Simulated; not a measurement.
# Se2LaV, a composed functional: a self-consistent calculation at fixed positions

Program: an electronic-structure code (development build), plane waves with its own PAW datasets. The cell is a known structure type with other elements put in, at an estimated volume. It was generated, and needn't be a real material.

## Input

Lengths are in Å, energies in eV and positions fractional. Keys for the starting density, mixing and convergence are left out.

```yaml
crystal:
  lattice:
    - [3.812987, 0.0, 0.0]
    - [-1.906493, 3.302148, 0.0]
    - [0.0, 0.0, 6.923792]
  atoms:
    - { symbol: Se, position: [0.3333, 0.6667, 0.235] }
    - { symbol: Se, position: [0.6667, 0.3333, 0.765] }
    - { symbol: La, position: [0.0, 0.0, 0.5] }
    - { symbol: V, position: [0.0, 0.0, 0.0] }
kpoints:
  mp_grid: { grid: [5, 5, 3], shift: [0.0, 0.0, 0.0] }
magnetization:
  spin_polarized: false
scf:
  occupations: { method: fermi_dirac, width: 0.0865 }
  lower_state_search: "off"
hamiltonian:
  pseudopotentials: { kind: paw }
  xc: { exchange: { slater: 0.11, rpw86: 0.89 }, correlation: pbe }
basis:
  ecutwfc: 420
```

## Result

- Free energy: -20171.6071 eV per cell, -5042.9018 eV per atom (its zero depends on the PAW datasets)
- Energy extrapolated to zero smearing: -20171.5309 eV per cell
- Valence electrons: 56
- k-points at the start of the run: 24
- Spin: not polarised

Electrons near each atom are the smooth valence density's integral over a sphere (radii in Å: Se 1.40, La 1.40, V 1.40). The spheres may overlap, only waves up to 11 Å⁻¹ are summed, and the values aren't ionic charges.

| Atom | Electrons |
|---|---|
| Se 1 | 15.24 |
| Se 2 | 15.24 |
| La 3 | 8.44 |
| V 4 | 11.84 |

Long-wave Fourier components of the smooth valence density, as its integral over the cell times exp(-iG·r), in electrons:

| h k l | d, Å | Re | Im |
|---|---|---|---|
| 0 0 1 | 6.924 | 5.68 | 0.00 |
| 0 0 2 | 3.462 | -9.30 | 0.00 |
| 0 1 0 | 3.302 | 2.04 | 0.00 |
| 1 0 0 | 3.302 | 2.04 | 0.00 |
| 1 -1 0 | 3.302 | 2.03 | 0.00 |
| 0 1 1 | 2.981 | 22.0 | 0.00 |
| 0 1 -1 | 2.981 | -15.5 | 0.00 |
| 1 0 1 | 2.981 | -15.5 | 0.00 |
| 1 0 -1 | 2.981 | 22.0 | 0.00 |
| 1 -1 1 | 2.981 | 22.0 | 0.00 |
| 1 -1 -1 | 2.981 | -15.5 | 0.00 |
| 0 1 2 | 2.389 | 21.2 | 0.00 |
| 0 1 -2 | 2.389 | 15.5 | 0.00 |
| 1 0 2 | 2.389 | 15.5 | 0.00 |

This state isn't known to be the ground state.
